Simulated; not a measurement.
# Co6Cl8, PBE: a self-consistent calculation at fixed positions

Program: an electronic-structure code (development build), plane waves with its own PAW datasets. The cell is a known structure type with other elements put in, at an estimated volume. It was generated, and needn't be a real material.

## Input

Lengths are in Å, energies in eV and positions fractional. Keys for the starting density, mixing and convergence are left out.

```yaml
crystal:
  lattice:
    - [0.0, 5.16107629, 5.16107629]
    - [5.16107629, 0.0, 5.16107629]
    - [5.16107629, 5.16107629, 0.0]
  atoms:
    - { symbol: Co, position: [0.125, 0.125, 0.125], spin: 3.0 }
    - { symbol: Co, position: [0.875, 0.875, 0.875], spin: 3.0 }
    - { symbol: Co, position: [0.5, 0.5, 0.5], spin: 3.0 }
    - { symbol: Co, position: [0.0, 0.5, 0.5], spin: 3.0 }
    - { symbol: Co, position: [0.5, 0.5, 0.0], spin: 3.0 }
    - { symbol: Co, position: [0.5, 0.0, 0.5], spin: 3.0 }
    - { symbol: Cl, position: [0.2627, 0.2627, 0.2627] }
    - { symbol: Cl, position: [0.2881, 0.7373, 0.7373] }
    - { symbol: Cl, position: [0.2627, 0.2627, 0.7119] }
    - { symbol: Cl, position: [0.7373, 0.2881, 0.7373] }
    - { symbol: Cl, position: [0.7119, 0.2627, 0.2627] }
    - { symbol: Cl, position: [0.7373, 0.7373, 0.7373] }
    - { symbol: Cl, position: [0.2627, 0.7119, 0.2627] }
    - { symbol: Cl, position: [0.7373, 0.7373, 0.2881] }
kpoints:
  mp_grid: { grid: [3, 3, 3], shift: [0.0, 0.0, 0.0] }
magnetization:
  spin_polarized: true
scf:
  occupations: { method: fermi_dirac }
hamiltonian:
  pseudopotentials: { kind: paw }
  xc: pbe
basis:
  ecutwfc: 420
```

## Result

- Free energy: -39396.2170 eV per cell, -2814.0155 eV per atom (its zero depends on the PAW datasets)
- Energy extrapolated to zero smearing: -39396.0067 eV per cell
- Valence electrons: 158
- k-points at the start of the run: 14 (the crystal's symmetry wasn't imposed)
- Spin: collinear
- Total spin moment of the cell: about 14.0 μB

Electrons near each atom are the smooth valence density's integral over a sphere (radii in Å: Co 1.39, Cl 1.28). The spheres may overlap, only waves up to 11 Å⁻¹ are summed, and the values aren't ionic charges. The spin moments are the program's own, from other spheres that don't overlap.

| Atom | Electrons | Spin moment, μB |
|---|---|---|
| Co 1 | 16.06 | 2.10 |
| Co 2 | 16.06 | 2.10 |
| Co 3 | 16.30 | 2.09 |
| Co 4 | 16.30 | 2.09 |
| Co 5 | 16.30 | 2.09 |
| Co 6 | 16.30 | 2.09 |
| Cl 7 | 6.30 | 0.11 |
| Cl 8 | 6.30 | 0.11 |
| Cl 9 | 6.30 | 0.11 |
| Cl 10 | 6.30 | 0.11 |
| Cl 11 | 6.30 | 0.11 |
| Cl 12 | 6.30 | 0.11 |
| Cl 13 | 6.30 | 0.11 |
| Cl 14 | 6.30 | 0.11 |

Long-wave Fourier components of the smooth valence density, as its integral over the cell times exp(-iG·r), in electrons:

| h k l | d, Å | Re | Im |
|---|---|---|---|
| 0 0 1 | 5.960 | -14.7 | 0.00 |
| 0 1 0 | 5.960 | -14.8 | 0.00 |
| 1 0 0 | 5.960 | -14.7 | 0.00 |
| 1 1 1 | 5.960 | 14.7 | 0.00 |
| 0 1 1 | 5.161 | -0.04 | 0.00 |
| 1 0 1 | 5.161 | 0.04 | 0.00 |
| 1 1 0 | 5.161 | -0.04 | 0.00 |
| 0 1 -1 | 3.649 | 28.0 | 0.00 |
| 1 0 -1 | 3.649 | 28.0 | 0.00 |
| 1 1 2 | 3.649 | -28.0 | 0.00 |
| 1 2 1 | 3.649 | -28.0 | 0.00 |
| 1 -1 0 | 3.649 | 28.0 | 0.00 |
| 2 1 1 | 3.649 | -28.0 | 0.00 |
| 0 1 2 | 3.112 | -42.4 | 0.00 |

This state isn't known to be the ground state.
